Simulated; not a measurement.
# Cu2O4Ag2, r2SCAN with spin-orbit coupling: a self-consistent calculation at fixed positions

Program: an electronic-structure code (development build), plane waves with its own PAW datasets. The cell is strained, with displaced atoms. It was generated, and needn't be a real material.

## Input

Lengths are in Å, energies in eV and positions fractional. Keys for the starting density, mixing and convergence are left out.

```yaml
crystal:
  lattice:
    - [1.44661, 2.522549, 0.041389]
    - [-1.565835, 2.591384, 0.061943]
    - [-0.08383, 0.243327, 12.127839]
  atoms:
    - { symbol: Cu, position: [0.003238, 0.949217, 0.005645], spin: 1, spin_axis: [0.49742, 0.86739, 0.01423] }
    - { symbol: Cu, position: [0.99104, 0.920855, 0.517874], spin: 1, spin_axis: [0.49742, 0.86739, 0.01423] }
    - { symbol: O, position: [0.373873, 0.292607, 0.076686] }
    - { symbol: O, position: [0.679335, 0.668348, 0.582343] }
    - { symbol: O, position: [0.297531, 0.359519, 0.3991] }
    - { symbol: O, position: [0.738065, 0.593051, 0.939254] }
    - { symbol: Ag, position: [0.284833, 0.3195, 0.249426] }
    - { symbol: Ag, position: [0.603248, 0.626937, 0.753995] }
kpoints:
  mp_grid: { grid: [7, 7, 2], shift: [0.5, 0.0, 0.0] }
magnetization:
  noncollinear: true
  spin_orbit: true
scf:
  occupations: { method: fermi_dirac }
hamiltonian:
  pseudopotentials: { kind: paw_fr }
  xc: r2scan
basis:
  ecutwfc: 500
```

## Result

- Free energy: -30716.5982 eV per cell, -3839.5748 eV per atom (its zero depends on the PAW datasets)
- Energy extrapolated to zero smearing: -30716.5507 eV per cell
- Valence electrons: 100
- k-points at the start of the run: 98
- Spin: spinor wavefunctions
- Total spin moment of the cell: about (1.7, 3.0, 0.1) μB

Electrons near each atom are the smooth valence density's integral over a sphere (radii in Å: Cu 1.40, O 0.95, Ag 1.40). The spheres may overlap, only waves up to 11 Å⁻¹ are summed, and the values aren't ionic charges. The spin moments are the program's own, under a smooth weight round each atom that overlaps its neighbours', so an atom can show some of a neighbour's spin and they needn't add up to the total.

| Atom | Electrons | Spin moment (x, y, z), μB |
|---|---|---|
| Cu 1 | 19.95 | 0.52, 0.91, 0.01 |
| Cu 2 | 19.61 | 0.41, 0.71, 0.01 |
| O 3 | 5.74 | 0.27, 0.46, 0.01 |
| O 4 | 5.87 | 0.22, 0.39, 0.01 |
| O 5 | 5.63 | 0.22, 0.38, 0.01 |
| O 6 | 5.72 | 0.27, 0.48, 0.01 |
| Ag 7 | 18.43 | 0.06, 0.10, 0.00 |
| Ag 8 | 18.03 | 0.02, 0.03, 0.00 |

Long-wave Fourier components of the smooth valence density, as the integral over the cell of the density times exp(-iG·r), in electrons:

| h k l | d, Å | Re | Im |
|---|---|---|---|
| 0 0 1 | 12.120 | 1.44 | 0.30 |
| 0 0 2 | 6.060 | 12.5 | -4.56 |
| 0 0 3 | 4.040 | 3.83 | 3.44 |
| 0 0 4 | 3.030 | 45.4 | -10.5 |
| 0 1 0 | 2.647 | 2.92 | 7.35 |
| 0 1 1 | 2.603 | -24.4 | -6.42 |
| 0 1 -1 | 2.569 | 25.2 | -1.47 |
| 1 1 0 | 2.553 | 8.32 | 6.62 |
| 1 0 0 | 2.543 | 9.44 | -2.58 |
| 1 1 1 | 2.519 | 24.7 | 7.82 |
| 1 0 1 | 2.493 | -24.2 | -4.10 |
| 1 0 -1 | 2.484 | 23.2 | 4.37 |
| 1 1 -1 | 2.479 | -21.2 | -14.2 |
| 0 1 2 | 2.454 | 33.2 | 6.53 |

This state isn't known to be the ground state.
